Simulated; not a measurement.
# ZnNiF3, PBE +U with spin-orbit coupling: a self-consistent calculation at fixed positions

Program: an electronic-structure code (development build), plane waves with its own PAW datasets. The cell is a known structure type with other elements put in, then strained and with its atoms displaced. It was generated, and needn't be a real material.

## Input

Lengths are in Å, energies in eV and positions fractional. Keys for the starting density, mixing and convergence are left out.

```yaml
crystal:
  lattice:
    - [3.547918, 0.016769, 0.087121]
    - [0.016769, 3.909806, 0.043669]
    - [0.087121, 0.043669, 3.769936]
  atoms:
    - { symbol: Zn, position: [0.520135, 0.495629, 0.493743] }
    - { symbol: Ni, position: [0.996514, 0.005969, 0.003556], spin: 2, spin_axis: [0.0231, 0.01158, 0.99967] }
    - { symbol: F, position: [0.492828, 0.506157, 0.000995] }
    - { symbol: F, position: [0.008375, 0.501073, 0.496507] }
    - { symbol: F, position: [0.505529, 0.997411, 0.484015] }
kpoints:
  mp_grid: { grid: [5, 5, 5], shift: [0.0, 0.5, 0.5] }
magnetization:
  noncollinear: true
  spin_orbit: true
scf:
  occupations: { method: fermi_dirac, width: 0.044 }
hamiltonian:
  pseudopotentials: { kind: paw_fr }
  xc: pbe
  hubbard:
    sites: [{ species: Ni, l: d, u_eff: 5.53 }]
    projectors: all-electron-ortho-atomic
basis:
  ecutwfc: 420
```

## Result

- Free energy: -11580.9079 eV per cell, -2316.1816 eV per atom (its zero depends on the PAW datasets)
- Energy extrapolated to zero smearing: -11580.9079 eV per cell
- Valence electrons: 51
- k-points at the start of the run: 125
- Spin: spinor wavefunctions
- Total spin moment of the cell: about (0.0, 0.1, 0.1) μB

Electrons near each atom are the smooth valence density's integral over a sphere (radii in Å: Zn 1.40, Ni 1.38, F 0.96). The spheres may overlap, only waves up to 11 Å⁻¹ are summed, and the values aren't ionic charges. The spin moments are the program's own, under a smooth weight round each atom that overlaps its neighbours', so an atom can show some of a neighbour's spin and they needn't add up to the total.

| Atom | Electrons | Spin moment (x, y, z), μB |
|---|---|---|
| Zn 1 | 13.21 | 0.00, 0.00, 0.00 |
| Ni 2 | 16.84 | -0.03, 0.12, 0.05 |
| F 3 | 6.78 | 0.00, -0.01, 0.00 |
| F 4 | 6.87 | 0.00, 0.00, 0.00 |
| F 5 | 6.74 | 0.00, 0.01, 0.01 |

Eigenvalues of the Hubbard occupation matrices (spin and orbital together):

- Ni 2 3d: 0.01 0.99 0.99 0.99 0.99 0.99 0.99 0.99 0.99 1.00

Long-wave Fourier components of the smooth valence density, as its integral over the cell times exp(-iG·r), in electrons:

| h k l | d, Å | Re | Im |
|---|---|---|---|
| 0 1 0 | 3.909 | -0.54 | -0.45 |
| 0 0 1 | 3.766 | -0.46 | -1.48 |
| 1 0 0 | 3.545 | -0.35 | 1.10 |
| 0 1 1 | 2.743 | 15.9 | -0.55 |
| 0 1 -1 | 2.682 | 15.7 | 0.17 |
| 1 0 1 | 2.645 | 15.6 | -0.40 |
| 1 1 0 | 2.637 | 15.5 | -0.55 |
| 1 -1 0 | 2.615 | 15.4 | 0.47 |
| 1 0 -1 | 2.522 | 15.1 | -1.26 |
| 1 1 1 | 2.213 | 17.8 | 0.18 |
| 1 -1 1 | 2.168 | 17.5 | 1.66 |
| 1 -1 -1 | 2.128 | 17.2 | 1.69 |
| 1 1 -1 | 2.111 | 17.1 | 0.22 |
| 0 2 0 | 1.954 | 28.5 | -0.66 |

This state isn't known to be the ground state.
